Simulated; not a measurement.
# As2Mn2Yb, HSE06: a self-consistent calculation at fixed positions

Program: an electronic-structure code (development build), plane waves with its own PAW datasets. The cell is strained, with displaced atoms. It was generated, and needn't be a real material.

## Input

Lengths are in Å, energies in eV and positions fractional. Keys for the starting density, mixing and convergence are left out.

```yaml
crystal:
  lattice:
    - [2.123617, 3.751804, 0.011374]
    - [-2.054872, 3.712114, 0.002647]
    - [0.014382, 0.01334, 6.925397]
  atoms:
    - { symbol: As, position: [0.307662, 0.319338, 0.252863] }
    - { symbol: As, position: [0.660567, 0.651502, 0.686749] }
    - { symbol: Mn, position: [0.325034, 0.373214, 0.619582] }
    - { symbol: Mn, position: [0.718452, 0.696558, 0.351783] }
    - { symbol: Yb, position: [0.979678, 0.947155, 0.940824] }
kpoints:
  mp_grid: { grid: [3, 3, 2], shift: [0, 0, 0] }
magnetization:
  spin_polarized: false
scf:
  occupations: { method: fermi_dirac }
hamiltonian:
  pseudopotentials: { kind: paw }
  xc: hse06
basis:
  ecutwfc: 420
```

## Result

The hybrid ran on the mesh above. Its free energy and density were then corrected to a 5×5×3 mesh, by adding the change that a PBE run showed between the two meshes.

- Free energy: -31301.0201 eV per cell, -6260.2040 eV per atom (its zero depends on the PAW datasets)
- Valence electrons: 84
- k-points at the start of the run: 10
- Spin: not polarised

Electrons near each atom are the smooth valence density's integral over a sphere (radii in Å: As 1.40, Mn 1.40, Yb 1.40). The spheres may overlap, only waves up to 11 Å⁻¹ are summed, and the values aren't ionic charges.

| Atom | Electrons |
|---|---|
| As 1 | 14.25 |
| As 2 | 14.38 |
| Mn 3 | 14.44 |
| Mn 4 | 14.52 |
| Yb 5 | 22.06 |

Long-wave Fourier components of the smooth valence density, as its integral over the cell times exp(-iG·r), in electrons:

| h k l | d, Å | Re | Im |
|---|---|---|---|
| 0 0 1 | 6.925 | -3.52 | 5.26 |
| 1 1 0 | 3.731 | -9.62 | 10.9 |
| 1 0 0 | 3.675 | 0.56 | 2.36 |
| 0 1 0 | 3.617 | -5.96 | 7.51 |
| 0 0 2 | 3.463 | -8.23 | 4.21 |
| 1 1 1 | 3.290 | 26.7 | 21.2 |
| 1 1 -1 | 3.280 | 22.1 | -7.81 |
| 1 0 1 | 3.254 | 19.4 | 2.58 |
| 1 0 -1 | 3.239 | 26.8 | -3.60 |
| 0 1 -1 | 3.208 | 31.1 | -0.72 |
| 0 1 1 | 3.204 | 19.2 | 4.06 |
| 1 1 2 | 2.543 | 23.1 | 12.7 |
| 1 1 -2 | 2.534 | 17.8 | -0.46 |
| 1 0 2 | 2.527 | 5.15 | 16.9 |

This state isn't known to be the ground state.
